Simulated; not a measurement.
# K2NaF6Mo, r2SCAN: a self-consistent calculation at fixed positions

Program: an electronic-structure code (development build), plane waves with its own PAW datasets. The cell is strained, with displaced atoms. It was generated, and needn't be a real material.

## Input

Lengths are in Å, energies in eV and positions fractional. Keys for the starting density, mixing and convergence are left out.

```yaml
crystal:
  lattice:
    - [0.040401, 4.182878, 4.145545]
    - [4.1307, 0.03705, 4.148895]
    - [4.155499, 4.211028, 0.012251]
  atoms:
    - { symbol: K, position: [0.286803, 0.249805, 0.213146] }
    - { symbol: K, position: [0.756485, 0.767703, 0.719398] }
    - { symbol: Na, position: [0.475314, 0.513013, 0.500089] }
    - { symbol: F, position: [0.738942, 0.248981, 0.214395] }
    - { symbol: F, position: [0.2367, 0.795832, 0.237382] }
    - { symbol: F, position: [0.214917, 0.789466, 0.76839] }
    - { symbol: F, position: [0.783283, 0.225648, 0.78253] }
    - { symbol: F, position: [0.254514, 0.264744, 0.772556] }
    - { symbol: F, position: [0.749712, 0.761834, 0.26189] }
    - { symbol: Mo, position: [0.051118, 0.00588, 0.952217] }
kpoints:
  mp_grid: { grid: [4, 4, 4], shift: [0.0, 0.0, 0.0] }
magnetization:
  spin_polarized: false
scf:
  occupations: { method: fermi_dirac }
  lower_state_search: "off"
hamiltonian:
  pseudopotentials: { kind: paw }
  xc: r2scan
basis:
  ecutwfc: 500
```

## Result

- Free energy: -14406.7559 eV per cell, -1440.6756 eV per atom (its zero depends on the PAW datasets)
- Energy extrapolated to zero smearing: -14406.6172 eV per cell
- Valence electrons: 83
- k-points at the start of the run: 36
- Spin: not polarised

Electrons near each atom are the smooth valence density's integral over a sphere (radii in Å: K 1.40, Na 1.40, F 0.96, Mo 1.40). The spheres may overlap, only waves up to 11 Å⁻¹ are summed, and the values aren't ionic charges.

| Atom | Electrons |
|---|---|
| K 1 | 7.84 |
| K 2 | 7.83 |
| Na 3 | 8.77 |
| F 4 | 6.76 |
| F 5 | 6.79 |
| F 6 | 6.97 |
| F 7 | 6.84 |
| F 8 | 6.82 |
| F 9 | 6.73 |
| Mo 10 | 14.09 |

Long-wave Fourier components of the smooth valence density, as the integral over the cell of the density times exp(-iG·r), in electrons:

| h k l | d, Å | Re | Im |
|---|---|---|---|
| 1 1 1 | 4.823 | 6.18 | -1.06 |
| 0 0 1 | 4.804 | 7.11 | 2.91 |
| 0 1 0 | 4.766 | 7.98 | -0.25 |
| 1 0 0 | 4.761 | 3.75 | -4.16 |
| 1 0 1 | 4.178 | 17.3 | 2.43 |
| 1 1 0 | 4.141 | 16.4 | -0.61 |
| 0 1 1 | 4.122 | 17.3 | -3.24 |
| 1 1 2 | 2.958 | 13.8 | 2.62 |
| 2 1 1 | 2.944 | 12.8 | 5.06 |
| 0 1 -1 | 2.938 | 12.7 | -7.77 |
| 1 2 1 | 2.927 | 13.8 | -0.36 |
| 1 0 -1 | 2.916 | 11.2 | -8.69 |
| 1 -1 0 | 2.912 | 13.7 | -3.46 |
| 2 1 2 | 2.528 | -1.74 | 0.26 |

This state isn't known to be the ground state.
